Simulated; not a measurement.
# Br, PBE: a self-consistent calculation at fixed positions

Program: an electronic-structure code (development build), plane waves with its own PAW datasets. The system is an isolated atom, molecule or cluster in a periodic box.

## Input

Lengths are in Å, energies in eV and positions fractional. Keys for the starting density, mixing and convergence are left out.

```yaml
crystal:
  lattice:
    - [11.761029, 0.0, 0.0]
    - [0.0, 10.753379, 0.0]
    - [0.0, 0.0, 10.494626]
  atoms:
    - { symbol: Br, position: [0.231755, 0.269519, 0.729332] }
kpoints:
  mp_grid: { grid: [1, 1, 1], shift: [0.0, 0.0, 0.0] }
magnetization:
  spin_polarized: false
scf:
  occupations: { method: fermi_dirac }
  lower_state_search: "off"
hamiltonian:
  pseudopotentials: { kind: paw }
  xc: pbe
basis:
  ecutwfc: 420
```

## Result

- Free energy: -2781.8251 eV per cell, -2781.8251 eV per atom (its zero depends on the PAW datasets)
- Energy extrapolated to zero smearing: -2781.6899 eV per cell
- Valence electrons: 7
- k-points at the start of the run: 1
- Spin: not polarised

Electrons near each atom are the smooth valence density's integral over a sphere (radii in Å: Br 1.40). The spheres may overlap, only waves up to 11 Å⁻¹ are summed, and the values aren't ionic charges.

| Atom | Electrons |
|---|---|
| Br 1 | 5.71 |

Long-wave Fourier components of the smooth valence density, as its integral over the cell times exp(-iG·r), in electrons:

| h k l | d, Å | Re | Im |
|---|---|---|---|
| 1 0 0 | 11.761 | 0.75 | -6.54 |
| 0 1 0 | 10.753 | -0.80 | -6.45 |
| 0 0 1 | 10.495 | -0.84 | 6.42 |
| 1 1 0 | 7.936 | -6.11 | 0.05 |
| 1 -1 0 | 7.936 | 5.94 | 1.44 |
| 1 0 1 | 7.830 | 5.91 | 1.47 |
| 1 0 -1 | 7.830 | -6.09 | 0.09 |
| 0 1 1 | 7.511 | 6.02 | 0.04 |
| 0 1 -1 | 7.511 | -5.83 | 1.50 |
| 1 1 1 | 6.330 | 0.69 | -5.62 |
| 1 1 -1 | 6.330 | 0.78 | 5.61 |
| 1 -1 1 | 6.330 | -2.03 | 5.29 |
| 1 -1 -1 | 6.330 | 0.61 | -5.63 |
| 2 0 0 | 5.880 | -5.33 | -1.25 |

This state isn't known to be the ground state.
